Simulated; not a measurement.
# Sn2H8, r2SCAN: a self-consistent calculation at fixed positions

Program: an electronic-structure code (development build), plane waves with its own PAW datasets. The cell matches entry 2104156 of the Crystallography Open Database, at 1.031 times its volume per atom.

## Input

Lengths are in Å, energies in eV and positions fractional. Keys for the starting density, mixing and convergence are left out.

```yaml
crystal:
  lattice:
    - [4.48202445, 2.29670975, 0.0]
    - [4.48202445, -2.29670975, 0.0]
    - [4.32728554, 0.0, -7.71486474]
  atoms:
    - { symbol: Sn, position: [0.9258, 0.0742, 0.75] }
    - { symbol: Sn, position: [0.0742, 0.9258, 0.25] }
    - { symbol: H, position: [0.9698, 0.6776, 0.8035] }
    - { symbol: H, position: [0.3224, 0.0302, 0.6965] }
    - { symbol: H, position: [0.0302, 0.3224, 0.1965] }
    - { symbol: H, position: [0.6776, 0.9698, 0.3035] }
    - { symbol: H, position: [0.7493, 0.3209, 0.5765] }
    - { symbol: H, position: [0.6791, 0.2507, 0.9235] }
    - { symbol: H, position: [0.2507, 0.6791, 0.4235] }
    - { symbol: H, position: [0.3209, 0.7493, 0.0765] }
kpoints:
  mp_grid: { grid: [5, 5, 3], shift: [0.0, 0.0, 0.5] }
magnetization:
  spin_polarized: false
scf:
  occupations: { method: fermi_dirac, width: 0.018 }
  lower_state_search: "off"
hamiltonian:
  pseudopotentials: { kind: paw }
  xc: r2scan
basis:
  ecutwfc: 500
```

## Result

- Free energy: -12202.2699 eV per cell, -1220.2270 eV per atom (its zero depends on the PAW datasets)
- Energy extrapolated to zero smearing: -12202.2699 eV per cell
- Valence electrons: 36
- k-points at the start of the run: 24
- Spin: not polarised

Electrons near each atom are the smooth valence density's integral over a sphere (radii in Å: Sn 1.40, H 0.66). The spheres may overlap, only waves up to 11 Å⁻¹ are summed, and the values aren't ionic charges.

| Atom | Electrons |
|---|---|
| Sn 1 | 12.55 |
| Sn 2 | 12.55 |
| H 3 | 0.65 |
| H 4 | 0.65 |
| H 5 | 0.65 |
| H 6 | 0.65 |
| H 7 | 0.66 |
| H 8 | 0.66 |
| H 9 | 0.66 |
| H 10 | 0.66 |

Long-wave Fourier components of the smooth valence density, as its integral over the cell times exp(-iG·r), in electrons:

| h k l | d, Å | Re | Im |
|---|---|---|---|
| 0 1 0 | 3.960 | 17.9 | 0.00 |
| 1 0 0 | 3.960 | 17.9 | 0.00 |
| 0 1 1 | 3.942 | 9.05 | 0.00 |
| 1 0 1 | 3.942 | -9.05 | 0.00 |
| 1 1 0 | 3.909 | 20.6 | 0.00 |
| 0 0 2 | 3.857 | -20.2 | 0.00 |
| 1 1 2 | 3.842 | -19.1 | 0.00 |
| 0 1 -1 | 3.215 | -8.16 | 0.00 |
| 1 0 -1 | 3.215 | 8.16 | 0.00 |
| 0 1 2 | 3.186 | -17.2 | 0.00 |
| 1 0 2 | 3.186 | -17.2 | 0.00 |
| 1 2 1 | 2.479 | 10.3 | 0.00 |
| 2 1 1 | 2.479 | -10.3 | 0.00 |
| 0 1 -2 | 2.474 | -12.2 | 0.00 |

This state isn't known to be the ground state.
